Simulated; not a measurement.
# Na4Os3O4, a composed functional: a self-consistent calculation at fixed positions

Program: an electronic-structure code (development build), plane waves with its own PAW datasets. The cell is a crystal's, with a point defect. It was generated, and needn't be a real material.

## Input

Lengths are in Å, energies in eV and positions fractional. Keys for the starting density, mixing and convergence are left out.

```yaml
crystal:
  lattice:
    - [-0.009831, 0.008487, 4.259278]
    - [4.390559, -4.378136, 2.11068]
    - [4.431404, 4.40915, -2.131031]
  atoms:
    - { symbol: Na, position: [0.744436, 0.171656, 0.149088] }
    - { symbol: Na, position: [0.051345, 0.166177, 0.839765] }
    - { symbol: Na, position: [0.767297, 0.839928, 0.830266] }
    - { symbol: Na, position: [0.428511, 0.828977, 0.151288] }
    - { symbol: Os, position: [0.089737, 0.508393, 0.212067] }
    - { symbol: Os, position: [0.413386, 0.488389, 0.812479] }
    - { symbol: Os, position: [0.095321, 0.81365, 0.518487] }
    - { symbol: O, position: [0.268335, 0.794543, 0.808858] }
    - { symbol: O, position: [0.937321, 0.800185, 0.184731] }
    - { symbol: O, position: [0.252337, 0.19324, 0.18809] }
    - { symbol: O, position: [0.52945, 0.202264, 0.802352] }
kpoints:
  mp_grid: { grid: [5, 3, 3], shift: [0.5, 0.5, 0.0] }
magnetization:
  spin_polarized: false
scf:
  occupations: { method: fermi_dirac }
  lower_state_search: "off"
hamiltonian:
  pseudopotentials: { kind: paw }
  xc: { exchange: { pbe: 0.5, slater: 0.5 }, correlation: lda }
basis:
  ecutwfc: 420
```

## Result

- Free energy: -42070.5232 eV per cell, -3824.5930 eV per atom (its zero depends on the PAW datasets)
- Energy extrapolated to zero smearing: -42070.3648 eV per cell
- Valence electrons: 108
- k-points at the start of the run: 23
- Spin: not polarised

Electrons near each atom are the smooth valence density's integral over a sphere (radii in Å: Na 1.40, Os 1.40, O 0.95). The spheres may overlap, only waves up to 11 Å⁻¹ are summed, and the values aren't ionic charges.

| Atom | Electrons |
|---|---|
| Na 1 | 8.78 |
| Na 2 | 8.78 |
| Na 3 | 8.78 |
| Na 4 | 8.83 |
| Os 5 | 15.06 |
| Os 6 | 15.30 |
| Os 7 | 15.13 |
| O 8 | 5.94 |
| O 9 | 5.84 |
| O 10 | 5.67 |
| O 11 | 5.80 |

Long-wave Fourier components of the smooth valence density, as its integral over the cell times exp(-iG·r), in electrons:

| h k l | d, Å | Re | Im |
|---|---|---|---|
| 0 0 1 | 6.251 | 20.9 | 1.91 |
| 0 1 0 | 6.207 | 0.85 | 12.3 |
| 0 1 1 | 4.411 | -1.39 | -9.88 |
| 0 1 -1 | 4.398 | -1.68 | -13.2 |
| 1 0 -1 | 3.843 | -10.3 | 18.7 |
| 1 0 0 | 3.840 | 8.77 | -16.0 |
| 1 1 0 | 3.829 | 9.73 | 18.9 |
| 1 1 -1 | 3.827 | -5.42 | -21.5 |
| 0 0 2 | 3.125 | -29.5 | -1.64 |
| 0 2 0 | 3.103 | -16.0 | 6.67 |
| 1 0 -2 | 2.901 | 5.31 | 7.30 |
| 1 -1 -1 | 2.898 | 1.75 | -5.17 |
| 1 0 1 | 2.897 | -8.15 | -6.14 |
| 1 1 1 | 2.894 | -6.30 | 10.8 |

This state isn't known to be the ground state.
